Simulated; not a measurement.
# LiCoP2, a composed functional: a self-consistent calculation at fixed positions

Program: an electronic-structure code (development build), plane waves with its own PAW datasets. The cell is a known structure type with other elements put in, at an estimated volume. It was generated, and needn't be a real material.

## Input

Lengths are in Å, energies in eV and positions fractional. Keys for the starting density, mixing and convergence are left out.

```yaml
crystal:
  lattice:
    - [1.615727, 2.798518, 0.0]
    - [-1.615727, 2.798518, 0.0]
    - [0.0, -1.865678, 5.375781]
  atoms:
    - { symbol: Li, position: [0.5, 0.5, 0.5] }
    - { symbol: Co, position: [0.0, 0.0, 0.0] }
    - { symbol: P, position: [0.2592, 0.2592, 0.7776] }
    - { symbol: P, position: [0.7408, 0.7408, 0.2224] }
kpoints:
  mp_grid: { grid: [4, 4, 2], shift: [0, 0, 0] }
magnetization:
  spin_polarized: false
scf:
  occupations: { method: methfessel_paxton, width: 0.0228 }
hamiltonian:
  pseudopotentials: { kind: paw }
  xc:
    exchange: pbe
    correlation: pbe
    exx: { coeff: 0.197, omega: 0.33 }
basis:
  ecutwfc: 420
```

## Result

The hybrid ran on the mesh above. Its free energy and density were then corrected to a 6×6×4 mesh, by adding the change that a PBE run showed between the two meshes.

- Free energy: -6841.6346 eV per cell, -1710.4087 eV per atom (its zero depends on the PAW datasets)
- Valence electrons: 30
- k-points at the start of the run: 14
- Spin: not polarised

Electrons near each atom are the smooth valence density's integral over a sphere (radii in Å: Li 1.40, Co 1.39, P 1.39). The spheres may overlap, only waves up to 11 Å⁻¹ are summed, and the values aren't ionic charges.

| Atom | Electrons |
|---|---|
| Li 1 | 3.35 |
| Co 2 | 17.74 |
| P 3 | 4.82 |
| P 4 | 4.82 |

Long-wave Fourier components of the smooth valence density, as its integral over the cell times exp(-iG·r), in electrons:

| h k l | d, Å | Re | Im |
|---|---|---|---|
| 0 0 1 | 5.376 | 14.1 | 0.00 |
| 1 0 0 | 2.757 | 10.2 | 0.00 |
| 0 1 0 | 2.757 | 10.2 | 0.00 |
| 1 1 -1 | 2.757 | 10.2 | 0.00 |
| 0 0 2 | 2.688 | 11.2 | 0.00 |
| 1 0 -1 | 2.644 | 11.0 | 0.00 |
| 1 1 0 | 2.644 | 11.0 | 0.00 |
| 0 1 -1 | 2.644 | 11.0 | 0.00 |
| 1 0 1 | 2.299 | 13.7 | 0.00 |
| 0 1 1 | 2.299 | 13.7 | 0.00 |
| 1 1 -2 | 2.299 | 13.7 | 0.00 |
| 1 0 -2 | 2.114 | 8.24 | 0.00 |
| 0 1 -2 | 2.114 | 8.24 | 0.00 |
| 1 1 1 | 2.114 | 8.24 | 0.00 |

This state isn't known to be the ground state.
